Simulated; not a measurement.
# PtF6Cd, a composed functional: a self-consistent calculation at fixed positions

Program: an electronic-structure code (development build), plane waves with its own PAW datasets. The cell is a known structure type with other elements put in, at an estimated volume. It was generated, and needn't be a real material.

## Input

Lengths are in Å, energies in eV and positions fractional. Keys for the starting density, mixing and convergence are left out.

```yaml
crystal:
  lattice:
    - [2.614291, 4.528079, 0.0]
    - [-2.614291, 4.528079, 0.0]
    - [0.0, -3.018719, 4.836617]
  atoms:
    - { symbol: Pt, position: [0.0, 0.0, 0.0] }
    - { symbol: F, position: [0.234, 0.644, 0.745] }
    - { symbol: F, position: [0.867, 0.234, 0.745] }
    - { symbol: F, position: [0.644, 0.867, 0.745] }
    - { symbol: F, position: [0.766, 0.356, 0.255] }
    - { symbol: F, position: [0.133, 0.766, 0.255] }
    - { symbol: F, position: [0.356, 0.133, 0.255] }
    - { symbol: Cd, position: [0.5, 0.5, 0.5] }
kpoints:
  mp_grid: { grid: [4, 4, 4], shift: [0.0, 0.0, 0.0] }
magnetization:
  spin_polarized: false
scf:
  occupations: { method: methfessel_paxton, width: 0.0351 }
  lower_state_search: "off"
hamiltonian:
  pseudopotentials: { kind: paw }
  xc: { exchange: r2scan, correlation: pbesol }
basis:
  ecutwfc: 500
```

## Result

- Free energy: -25692.4587 eV per cell, -3211.5573 eV per atom (its zero depends on the PAW datasets)
- Energy extrapolated to zero smearing: -25692.4587 eV per cell
- Valence electrons: 80
- k-points at the start of the run: 14
- Spin: not polarised

Electrons near each atom are the smooth valence density's integral over a sphere (radii in Å: Pt 1.40, F 0.96, Cd 1.40). The spheres may overlap, only waves up to 11 Å⁻¹ are summed, and the values aren't ionic charges.

| Atom | Electrons |
|---|---|
| Pt 1 | 17.15 |
| F 2 | 6.76 |
| F 3 | 6.76 |
| F 4 | 6.76 |
| F 5 | 6.76 |
| F 6 | 6.76 |
| F 7 | 6.76 |
| Cd 8 | 19.12 |

Long-wave Fourier components of the smooth valence density, as its integral over the cell times exp(-iG·r), in electrons:

| h k l | d, Å | Re | Im |
|---|---|---|---|
| 0 0 1 | 4.837 | -3.70 | 0.00 |
| 1 0 0 | 4.322 | -0.67 | 0.00 |
| 1 1 -1 | 4.322 | -0.67 | 0.00 |
| 0 1 0 | 4.322 | -0.67 | 0.00 |
| 1 0 -1 | 3.841 | 34.2 | 0.00 |
| 0 1 -1 | 3.841 | 34.2 | 0.00 |
| 1 1 0 | 3.841 | 34.2 | 0.00 |
| 1 0 1 | 2.831 | 17.2 | 0.00 |
| 0 1 1 | 2.831 | 17.2 | 0.00 |
| 1 1 -2 | 2.831 | 17.2 | 0.00 |
| 2 1 -1 | 2.614 | 7.91 | 0.00 |
| 1 -1 0 | 2.614 | 7.91 | 0.00 |
| 1 2 -1 | 2.614 | 7.91 | 0.00 |
| 0 1 -2 | 2.443 | -4.75 | 0.00 |

This state isn't known to be the ground state.
